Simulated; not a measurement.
# O4IPrBi2, a composed functional: a self-consistent calculation at fixed positions

Program: an electronic-structure code (development build), plane waves with its own PAW datasets. The cell matches entry 1526535 of the Crystallography Open Database, at 0.981 times its volume per atom.

## Input

Lengths are in Å, energies in eV and positions fractional. Keys for the starting density, mixing and convergence are left out.

```yaml
crystal:
  lattice:
    - [3.94414453, 0.0, 0.0]
    - [0.0, 3.94414453, 0.0]
    - [0.0, 0.0, 9.55876196]
  atoms:
    - { symbol: O, position: [0.5, 0.0, 0.85] }
    - { symbol: O, position: [0.0, 0.5, 0.85] }
    - { symbol: O, position: [0.5, 0.0, 0.15] }
    - { symbol: O, position: [0.0, 0.5, 0.15] }
    - { symbol: I, position: [0.0, 0.0, 0.5] }
    - { symbol: Pr, position: [0.0, 0.0, 0.0] }
    - { symbol: Bi, position: [0.5, 0.5, 0.7365] }
    - { symbol: Bi, position: [0.5, 0.5, 0.2635] }
kpoints:
  mp_grid: { grid: [5, 5, 2], shift: [0.5, 0.5, 0.0] }
magnetization:
  spin_polarized: false
scf:
  occupations: { method: fermi_dirac }
  lower_state_search: "off"
hamiltonian:
  pseudopotentials: { kind: paw }
  xc: { exchange: pbe, correlation: vwn5 }
basis:
  ecutwfc: 420
```

## Result

- Free energy: -41873.9770 eV per cell, -5234.2471 eV per atom (its zero depends on the PAW datasets)
- Energy extrapolated to zero smearing: -41873.7374 eV per cell
- Valence electrons: 84
- k-points at the start of the run: 12
- Spin: not polarised

Electrons near each atom are the smooth valence density's integral over a sphere (radii in Å: O 0.95, I 1.40, Pr 1.40, Bi 1.40). The spheres may overlap, only waves up to 11 Å⁻¹ are summed, and the values aren't ionic charges.

| Atom | Electrons |
|---|---|
| O 1 | 5.73 |
| O 2 | 5.73 |
| O 3 | 5.73 |
| O 4 | 5.73 |
| I 5 | 15.20 |
| Pr 6 | 10.46 |
| Bi 7 | 12.72 |
| Bi 8 | 12.72 |

Long-wave Fourier components of the smooth valence density, as its integral over the cell times exp(-iG·r), in electrons:

| h k l | d, Å | Re | Im |
|---|---|---|---|
| 0 0 1 | 9.559 | 7.16 | 0.00 |
| 0 0 2 | 4.779 | -6.10 | 0.00 |
| 0 1 0 | 3.944 | 0.38 | 0.00 |
| 1 0 0 | 3.944 | 0.38 | 0.00 |
| 0 1 1 | 3.646 | -2.92 | 0.00 |
| 0 1 -1 | 3.646 | -2.92 | 0.00 |
| 1 0 1 | 3.646 | -2.92 | 0.00 |
| 1 0 -1 | 3.646 | -2.92 | 0.00 |
| 0 0 3 | 3.186 | -18.3 | 0.00 |
| 0 1 2 | 3.042 | 31.8 | 0.00 |
| 0 1 -2 | 3.042 | 31.8 | 0.00 |
| 1 0 2 | 3.042 | 31.8 | 0.00 |
| 1 0 -2 | 3.042 | 31.8 | 0.00 |
| 1 1 0 | 2.789 | 11.7 | 0.00 |

This state isn't known to be the ground state.
